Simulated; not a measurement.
# Cd2Au2Se4Cs2, a composed functional: a self-consistent calculation at fixed positions

Program: an electronic-structure code (development build), plane waves with its own PAW datasets. The cell is a known structure type with other elements put in, at an estimated volume, with no exact symmetry. It was generated, and needn't be a real material.

## Input

Lengths are in Å, energies in eV and positions fractional. Keys for the starting density, mixing and convergence are left out.

```yaml
crystal:
  lattice:
    - [6.58826263, -0.09823971, 0.00657823]
    - [3.39899911, -7.14212936, -0.04271313]
    - [-0.00603179, -0.03951825, -6.05867264]
  atoms:
    - { symbol: Cd, position: [0.73021, 0.01925, 0.507615] }
    - { symbol: Cd, position: [0.252083, 0.97787, 0.515385] }
    - { symbol: Au, position: [0.523885, 0.970358, 0.995934] }
    - { symbol: Au, position: [0.018079, 0.011092, 0.995037] }
    - { symbol: Se, position: [0.630644, 0.776848, 0.706092] }
    - { symbol: Se, position: [0.896002, 0.228741, 0.693352] }
    - { symbol: Se, position: [0.386753, 0.232989, 0.281282] }
    - { symbol: Se, position: [0.100219, 0.780035, 0.273229] }
    - { symbol: Cs, position: [0.244665, 0.495784, 0.778595] }
    - { symbol: Cs, position: [0.743648, 0.479198, 0.254233] }
kpoints:
  mp_grid: { grid: [3, 3, 3], shift: [0.0, 0.0, 0.0] }
magnetization:
  spin_polarized: false
scf:
  occupations: { method: fermi_dirac }
  lower_state_search: "off"
hamiltonian:
  pseudopotentials: { kind: paw }
  xc:
    exchange: { pbe: { weight: 1.0, kappa: 1.012, mu: 0.1081 } }
    correlation: { pbe: { weight: 1.0, beta: 0.0753 } }
total_charge: 2
basis:
  ecutwfc: 420
```

## Result

- Free energy: -75008.2877 eV per cell, -7500.8288 eV per atom (its zero depends on the PAW datasets)
- Energy extrapolated to zero smearing: -75008.1623 eV per cell
- Valence electrons: 158
- k-points at the start of the run: 14
- Spin: not polarised

Electrons near each atom are the smooth valence density's integral over a sphere (radii in Å: Cd 1.40, Au 1.40, Se 1.40, Cs 1.40). The spheres may overlap, only waves up to 11 Å⁻¹ are summed, and the values aren't ionic charges.

| Atom | Electrons |
|---|---|
| Cd 1 | 18.77 |
| Cd 2 | 18.72 |
| Au 3 | 17.82 |
| Au 4 | 17.82 |
| Se 5 | 15.18 |
| Se 6 | 15.05 |
| Se 7 | 14.89 |
| Se 8 | 14.97 |
| Cs 9 | 6.64 |
| Cs 10 | 6.66 |

Long-wave Fourier components of the smooth valence density, as its integral over the cell times exp(-iG·r), in electrons:

| h k l | d, Å | Re | Im |
|---|---|---|---|
| 0 1 0 | 7.090 | 65.1 | 0.91 |
| 0 0 1 | 6.058 | -15.0 | 2.37 |
| 1 1 0 | 6.042 | 0.80 | -1.81 |
| 1 0 0 | 5.907 | -0.06 | 1.86 |
| 0 1 1 | 4.636 | -6.21 | 6.44 |
| 0 1 -1 | 4.577 | -4.12 | -0.04 |
| 1 1 1 | 4.286 | 21.8 | -3.05 |
| 1 1 -1 | 4.271 | -25.9 | 2.53 |
| 1 0 -1 | 4.245 | 23.1 | -3.75 |
| 1 0 1 | 4.213 | -20.1 | -2.23 |
| 1 2 0 | 3.895 | 3.12 | -7.21 |
| 1 -1 0 | 3.787 | -2.60 | 2.91 |
| 0 2 0 | 3.545 | 16.3 | 7.41 |
| 2 1 0 | 3.293 | 48.6 | -10.7 |

This state isn't known to be the ground state.
